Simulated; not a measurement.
# Pd5Tl, a composed functional: a self-consistent calculation at fixed positions

Program: an electronic-structure code (development build), plane waves with its own PAW datasets. The cell is a known structure type with other elements put in, then strained and with its atoms displaced. It was generated, and needn't be a real material.

## Input

Lengths are in Å, energies in eV and positions fractional. Keys for the starting density, mixing and convergence are left out.

```yaml
crystal:
  lattice:
    - [4.303751, -0.027125, -0.111276]
    - [2.197427, -6.673516, -0.153925]
    - [0.115147, -0.060563, -4.257936]
  atoms:
    - { symbol: Pd, position: [0.166704, 0.72234, 0.539015] }
    - { symbol: Pd, position: [0.857697, 0.257251, 0.598592] }
    - { symbol: Pd, position: [0.492584, 0.993558, 0.471414] }
    - { symbol: Tl, position: [0.03044, 0.92577, 0.953641] }
    - { symbol: Pd, position: [0.24238, 0.328021, 0.989259] }
    - { symbol: Pd, position: [0.63385, 0.663701, 0.952453] }
kpoints:
  mp_grid: { grid: [3, 2, 3], shift: [0, 0, 0] }
magnetization:
  spin_polarized: false
scf:
  occupations: { method: fermi_dirac }
hamiltonian:
  pseudopotentials: { kind: paw }
  xc:
    exchange: pbe
    correlation: pbe
    exx: { coeff: 0.102, omega: 0.203 }
basis:
  ecutwfc: 420
```

## Result

The hybrid ran on the mesh above. Its free energy and density were then corrected to a 5×3×4 mesh, by adding the change that a PBE run showed between the two meshes.

- Free energy: -46311.8930 eV per cell, -7718.6488 eV per atom (its zero depends on the PAW datasets)
- Valence electrons: 103
- k-points at the start of the run: 10
- Spin: not polarised

Electrons near each atom are the smooth valence density's integral over a sphere (radii in Å: Pd 1.40, Tl 1.40). The spheres may overlap, only waves up to 11 Å⁻¹ are summed, and the values aren't ionic charges.

| Atom | Electrons |
|---|---|
| Pd 1 | 17.45 |
| Pd 2 | 17.13 |
| Pd 3 | 17.14 |
| Tl 4 | 11.61 |
| Pd 5 | 17.00 |
| Pd 6 | 17.14 |

Long-wave Fourier components of the smooth valence density, as its integral over the cell times exp(-iG·r), in electrons:

| h k l | d, Å | Re | Im |
|---|---|---|---|
| 0 1 0 | 6.657 | 6.62 | 5.03 |
| 0 0 1 | 4.252 | -2.89 | 17.1 |
| 1 1 0 | 4.105 | -0.93 | -6.54 |
| 1 0 0 | 4.077 | 1.87 | -7.16 |
| 0 1 1 | 3.631 | -15.1 | -3.31 |
| 0 1 -1 | 3.538 | -16.9 | 3.81 |
| 0 2 0 | 3.329 | -20.2 | 3.36 |
| 1 2 0 | 3.107 | -2.80 | 12.4 |
| 1 -1 0 | 3.070 | -5.14 | 6.87 |
| 1 1 1 | 3.045 | -7.01 | 5.75 |
| 1 0 1 | 3.005 | -4.86 | 5.83 |
| 1 0 -1 | 2.884 | 3.53 | -8.74 |
| 1 1 -1 | 2.870 | -16.1 | -12.9 |
| 0 2 1 | 2.658 | 1.88 | -4.96 |

This state isn't known to be the ground state.
